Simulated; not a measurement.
# BaIrO3, r2SCAN +U: a self-consistent calculation at fixed positions

Program: an electronic-structure code (development build), plane waves with its own PAW datasets. The cell matches entry 2002425 of the Crystallography Open Database, at 0.948 times its volume per atom.

## Input

Lengths are in Å, energies in eV and positions fractional. Keys for the starting density, mixing and convergence are left out.

```yaml
crystal:
  lattice:
    - [4.029146, 0.0, 0.0]
    - [0.0, 4.029146, 0.0]
    - [0.0, 0.0, 4.029146]
  atoms:
    - { symbol: Ba, position: [0.5, 0.5, 0.5] }
    - { symbol: Ir, position: [0.0, 0.0, 0.0] }
    - { symbol: O, position: [0.0, 0.5, 0.0] }
    - { symbol: O, position: [0.5, 0.0, 0.0] }
    - { symbol: O, position: [0.0, 0.0, 0.5] }
kpoints:
  mp_grid: { grid: [5, 5, 5], shift: [0.0, 0.0, 0.0] }
magnetization:
  spin_polarized: false
scf:
  occupations: { method: fermi_dirac }
  lower_state_search: "off"
hamiltonian:
  pseudopotentials: { kind: paw }
  xc: r2scan
  hubbard: { projectors: atomic, sites: [{ species: Ir, l: d, u_eff: 2.34 }] }
basis:
  ecutwfc: 500
```

## Result

- Free energy: -19618.1203 eV per cell, -3923.6241 eV per atom (its zero depends on the PAW datasets)
- Energy extrapolated to zero smearing: -19618.0642 eV per cell
- Valence electrons: 45
- k-points at the start of the run: 10
- Spin: not polarised

Electrons near each atom are the smooth valence density's integral over a sphere (radii in Å: Ba 1.40, Ir 1.40, O 0.95). The spheres may overlap, only waves up to 11 Å⁻¹ are summed, and the values aren't ionic charges.

| Atom | Electrons |
|---|---|
| Ba 1 | 7.42 |
| Ir 2 | 16.36 |
| O 3 | 5.74 |
| O 4 | 5.74 |
| O 5 | 5.74 |

Eigenvalues of the Hubbard occupation matrices (for one spin):

- Ir 2 5d: 0.58 0.58 0.94 0.94 0.94

Long-wave Fourier components of the smooth valence density, as its integral over the cell times exp(-iG·r), in electrons:

| h k l | d, Å | Re | Im |
|---|---|---|---|
| 0 0 1 | 4.029 | 12.1 | 0.00 |
| 0 1 0 | 4.029 | 12.1 | 0.00 |
| 1 0 0 | 4.029 | 12.1 | 0.00 |
| 0 1 1 | 2.849 | 8.01 | 0.00 |
| 0 1 -1 | 2.849 | 8.01 | 0.00 |
| 1 0 1 | 2.849 | 8.01 | 0.00 |
| 1 0 -1 | 2.849 | 8.01 | 0.00 |
| 1 1 0 | 2.849 | 8.01 | 0.00 |
| 1 -1 0 | 2.849 | 8.01 | 0.00 |
| 1 1 1 | 2.326 | -5.42 | 0.00 |
| 1 1 -1 | 2.326 | -5.42 | 0.00 |
| 1 -1 1 | 2.326 | -5.42 | 0.00 |
| 1 -1 -1 | 2.326 | -5.42 | 0.00 |
| 0 0 2 | 2.015 | 15.8 | 0.00 |

This state isn't known to be the ground state.
